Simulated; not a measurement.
# Ga9N8C, r2SCAN: a self-consistent calculation at fixed positions

Program: an electronic-structure code (development build), plane waves with its own PAW datasets. The cell is a slab in vacuum. It was generated, and needn't be a real material.

## Input

Lengths are in Å, energies in eV and positions fractional. Keys for the starting density, mixing and convergence are left out.

```yaml
crystal:
  lattice:
    - [9.83044765, 0.0, 0.0]
    - [-4.91522382, 8.51341739, 0.0]
    - [0.0, 0.0, 12.0]
  atoms:
    - { symbol: Ga, position: [0.0, 0.0, 0.5] }
    - { symbol: Ga, position: [0.0, 0.333333333, 0.5] }
    - { symbol: Ga, position: [0.0, 0.666666667, 0.5] }
    - { symbol: Ga, position: [0.333333333, 0.0, 0.5] }
    - { symbol: Ga, position: [0.333333333, 0.333333333, 0.5] }
    - { symbol: Ga, position: [0.333333333, 0.666666667, 0.5] }
    - { symbol: Ga, position: [0.666666667, 0.0, 0.5] }
    - { symbol: Ga, position: [0.666666667, 0.333333333, 0.5] }
    - { symbol: Ga, position: [0.666666667, 0.666666667, 0.5] }
    - { symbol: "N", position: [0.111111111, 0.222222222, 0.5] }
    - { symbol: "N", position: [0.111111111, 0.555555556, 0.5] }
    - { symbol: "N", position: [0.111111111, 0.888888889, 0.5] }
    - { symbol: "N", position: [0.444444444, 0.222222222, 0.5] }
    - { symbol: "N", position: [0.444444444, 0.555555556, 0.5] }
    - { symbol: "N", position: [0.444444444, 0.888888889, 0.5] }
    - { symbol: "N", position: [0.777777778, 0.222222222, 0.5] }
    - { symbol: "N", position: [0.777777778, 0.555555556, 0.5] }
    - { symbol: C, position: [0.777777778, 0.888888889, 0.5], spin: 1.0 }
kpoints:
  mp_grid: { grid: [2, 2, 1], shift: [0.0, 0.0, 0.0] }
magnetization:
  spin_polarized: true
scf:
  occupations: { method: fermi_dirac }
hamiltonian:
  pseudopotentials: { kind: paw }
  xc: r2scan
basis:
  ecutwfc: 500
```

## Result

- Free energy: -37442.3784 eV per cell, -2080.1321 eV per atom (its zero depends on the PAW datasets)
- Energy extrapolated to zero smearing: -37442.3768 eV per cell
- Valence electrons: 161
- k-points at the start of the run: 2
- Spin: collinear
- Total spin moment of the cell: about 1.0 μB

Electrons near each atom are the smooth valence density's integral over a sphere (radii in Å: Ga 1.40, N 1.02, C 1.06). The spheres may overlap, only waves up to 11 Å⁻¹ are summed, and the values aren't ionic charges. The spin moments are the program's own, from other spheres that don't overlap.

| Atom | Electrons | Spin moment, μB |
|---|---|---|
| Ga 1 | 12.75 | 0.00 |
| Ga 2 | 12.69 | 0.00 |
| Ga 3 | 12.69 | 0.00 |
| Ga 4 | 12.69 | 0.00 |
| Ga 5 | 12.69 | 0.00 |
| Ga 6 | 12.69 | 0.00 |
| Ga 7 | 12.75 | 0.00 |
| Ga 8 | 12.69 | 0.00 |
| Ga 9 | 12.75 | 0.00 |
| N 10 | 4.95 | 0.02 |
| N 11 | 4.95 | 0.01 |
| N 12 | 4.95 | 0.02 |
| N 13 | 4.94 | 0.01 |
| N 14 | 4.95 | 0.02 |
| N 15 | 4.95 | 0.02 |
| N 16 | 4.95 | 0.02 |
| N 17 | 4.95 | 0.02 |
| C 18 | 3.85 | 0.40 |

Long-wave Fourier components of the smooth valence density, as its integral over the cell times exp(-iG·r), in electrons:

| h k l | d, Å | Re | Im |
|---|---|---|---|
| 0 0 1 | 12.000 | -157 | 0.00 |
| 0 1 0 | 8.513 | -0.81 | -0.69 |
| 1 0 0 | 8.513 | -0.19 | -1.05 |
| 1 -1 0 | 8.513 | -0.81 | -0.69 |
| 0 1 1 | 6.944 | 0.80 | 0.68 |
| 0 1 -1 | 6.944 | 0.80 | 0.68 |
| 1 0 1 | 6.944 | 0.19 | 1.03 |
| 1 0 -1 | 6.944 | 0.19 | 1.03 |
| 1 -1 1 | 6.944 | 0.80 | 0.68 |
| 1 -1 -1 | 6.944 | 0.80 | 0.68 |
| 0 0 2 | 6.000 | 145 | 0.00 |
| 1 1 0 | 4.915 | 0.57 | -0.99 |
| 1 -2 0 | 4.915 | -1.14 | 0.00 |
| 2 -1 0 | 4.915 | 0.57 | -0.99 |

This state isn't known to be the ground state.
